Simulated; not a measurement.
# Y2Mn4O8, a composed functional: a self-consistent calculation at fixed positions

Program: an electronic-structure code (development build), plane waves with its own PAW datasets. The cell is a known structure type with other elements put in, at an estimated volume. It was generated, and needn't be a real material.

## Input

Lengths are in Å, energies in eV and positions fractional. Keys for the starting density, mixing and convergence are left out.

```yaml
crystal:
  lattice:
    - [0.0, 4.47705246, 4.47705246]
    - [4.47705246, 0.0, 4.47705246]
    - [4.47705246, 4.47705246, 0.0]
  atoms:
    - { symbol: "Y", position: [0.0, 0.0, 0.0] }
    - { symbol: "Y", position: [0.25, 0.25, 0.25] }
    - { symbol: Mn, position: [0.625, 0.625, 0.625] }
    - { symbol: Mn, position: [0.125, 0.625, 0.625] }
    - { symbol: Mn, position: [0.625, 0.625, 0.125] }
    - { symbol: Mn, position: [0.625, 0.125, 0.625] }
    - { symbol: O, position: [0.387, 0.387, 0.387] }
    - { symbol: O, position: [0.411, 0.863, 0.863] }
    - { symbol: O, position: [0.387, 0.387, 0.839] }
    - { symbol: O, position: [0.863, 0.411, 0.863] }
    - { symbol: O, position: [0.839, 0.387, 0.387] }
    - { symbol: O, position: [0.863, 0.863, 0.863] }
    - { symbol: O, position: [0.387, 0.839, 0.387] }
    - { symbol: O, position: [0.863, 0.863, 0.411] }
kpoints:
  mp_grid: { grid: [4, 4, 4], shift: [0.0, 0.0, 0.0] }
magnetization:
  spin_polarized: false
scf:
  occupations: { method: tetrahedron }
  lower_state_search: "off"
hamiltonian:
  pseudopotentials: { kind: paw }
  xc: { exchange: b88, correlation: pbe }
basis:
  ecutwfc: 420
```

## Result

- Free energy: -27899.3096 eV per cell, -1992.8078 eV per atom (its zero depends on the PAW datasets)
- Valence electrons: 130
- k-points at the start of the run: 8
- Spin: not polarised

Electrons near each atom are the smooth valence density's integral over a sphere (radii in Å: Y 1.40, Mn 1.40, O 0.95). The spheres may overlap, only waves up to 11 Å⁻¹ are summed, and the values aren't ionic charges.

| Atom | Electrons |
|---|---|
| Y 1 | 9.25 |
| Y 2 | 9.25 |
| Mn 3 | 14.45 |
| Mn 4 | 14.45 |
| Mn 5 | 14.45 |
| Mn 6 | 14.45 |
| O 7 | 5.66 |
| O 8 | 5.66 |
| O 9 | 5.66 |
| O 10 | 5.66 |
| O 11 | 5.66 |
| O 12 | 5.66 |
| O 13 | 5.66 |
| O 14 | 5.66 |

Long-wave Fourier components of the smooth valence density, as its integral over the cell times exp(-iG·r), in electrons:

| h k l | d, Å | Re | Im |
|---|---|---|---|
| 0 0 1 | 5.170 | -13.7 | 13.7 |
| 0 1 0 | 5.170 | -13.7 | 13.7 |
| 1 0 0 | 5.170 | -13.7 | 13.7 |
| 1 1 1 | 5.170 | -13.7 | -13.7 |
| 1 2 1 | 3.166 | 12.0 | 0.00 |
| 2 1 1 | 3.166 | 12.0 | 0.00 |
| 0 1 -1 | 3.166 | 12.0 | 0.00 |
| 1 0 -1 | 3.166 | 12.0 | 0.00 |
| 1 1 2 | 3.166 | 12.0 | 0.00 |
| 1 -1 0 | 3.166 | 12.0 | 0.00 |
| 0 1 2 | 2.700 | 17.6 | 17.6 |
| 0 2 1 | 2.700 | 17.6 | 17.6 |
| 1 0 2 | 2.700 | 17.6 | 17.6 |
| 1 1 -1 | 2.700 | 17.6 | -17.6 |

This state isn't known to be the ground state.
